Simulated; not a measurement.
# Ti6C4Al2, PBE: a self-consistent calculation at fixed positions

Program: an electronic-structure code (development build), plane waves with its own PAW datasets. The cell is a slab in vacuum. It was generated, and needn't be a real material.

## Input

Lengths are in Å, energies in eV and positions fractional. Keys for the starting density, mixing and convergence are left out.

```yaml
crystal:
  lattice:
    - [18.549499, 0.0, 0.0]
    - [0.042698, 3.030541, 0.0]
    - [0.0, 0.0, 18.90002247]
  atoms:
    - { symbol: Ti, position: [0.005693, 0.233944, 0.50768418] }
    - { symbol: Ti, position: [0.492944, 0.294152, 0.50404502] }
    - { symbol: C, position: [0.563024, 0.743301, 0.55026509] }
    - { symbol: C, position: [0.070001, 0.692373, 0.45649772] }
    - { symbol: C, position: [0.935077, 0.735946, 0.54544598] }
    - { symbol: C, position: [0.433805, 0.748328, 0.44973492] }
    - { symbol: Ti, position: [0.121902, 0.744492, 0.54166119] }
    - { symbol: Ti, position: [0.631099, 0.745185, 0.46135571] }
    - { symbol: Ti, position: [0.36339, 0.729947, 0.54852329] }
    - { symbol: Ti, position: [0.860869, 0.688023, 0.46184474] }
    - { symbol: Al, position: [0.24781, 0.228076, 0.51128278] }
    - { symbol: Al, position: [0.745707, 0.228996, 0.50479718] }
kpoints:
  mp_grid: { grid: [1, 6, 1], shift: [0.5, 0.5, 0.0] }
magnetization:
  spin_polarized: false
scf:
  occupations: { method: fermi_dirac }
  lower_state_search: "off"
hamiltonian:
  pseudopotentials: { kind: paw }
  xc: pbe
efield:
  axis: 3
  dipole_correction: true
basis:
  ecutwfc: 420
```

## Result

- Free energy: -17060.5613 eV per cell, -1421.7134 eV per atom (its zero depends on the PAW datasets)
- Energy extrapolated to zero smearing: -17060.3063 eV per cell
- Valence electrons: 94
- k-points at the start of the run: 3
- Spin: not polarised

Electrons near each atom are the smooth valence density's integral over a sphere (radii in Å: Ti 1.40, C 1.06, Al 1.40). The spheres may overlap, only waves up to 11 Å⁻¹ are summed, and the values aren't ionic charges.

| Atom | Electrons |
|---|---|
| Ti 1 | 11.25 |
| Ti 2 | 11.20 |
| C 3 | 3.46 |
| C 4 | 3.64 |
| C 5 | 3.51 |
| C 6 | 3.43 |
| Ti 7 | 11.15 |
| Ti 8 | 10.79 |
| Ti 9 | 10.72 |
| Ti 10 | 10.77 |
| Al 11 | 1.95 |
| Al 12 | 1.98 |

Long-wave Fourier components of the smooth valence density, as its integral over the cell times exp(-iG·r), in electrons:

| h k l | d, Å | Re | Im |
|---|---|---|---|
| 0 0 1 | 18.900 | -90.1 | 2.16 |
| 1 0 0 | 18.548 | 0.26 | -0.55 |
| 1 0 1 | 13.238 | 6.54 | 0.69 |
| 1 0 -1 | 13.238 | -7.36 | 0.02 |
| 0 0 2 | 9.450 | 79.1 | -3.89 |
| 2 0 0 | 9.274 | 23.7 | -0.36 |
| 1 0 2 | 8.420 | -12.1 | -0.50 |
| 1 0 -2 | 8.420 | 13.7 | 0.83 |
| 2 0 1 | 8.326 | -23.4 | 1.46 |
| 2 0 -1 | 8.326 | -22.8 | -0.53 |
| 2 0 2 | 6.619 | 22.1 | -2.67 |
| 2 0 -2 | 6.619 | 21.0 | 1.16 |
| 0 0 3 | 6.300 | -63.5 | 4.89 |
| 3 0 0 | 6.183 | 0.71 | -4.47 |

This state isn't known to be the ground state.
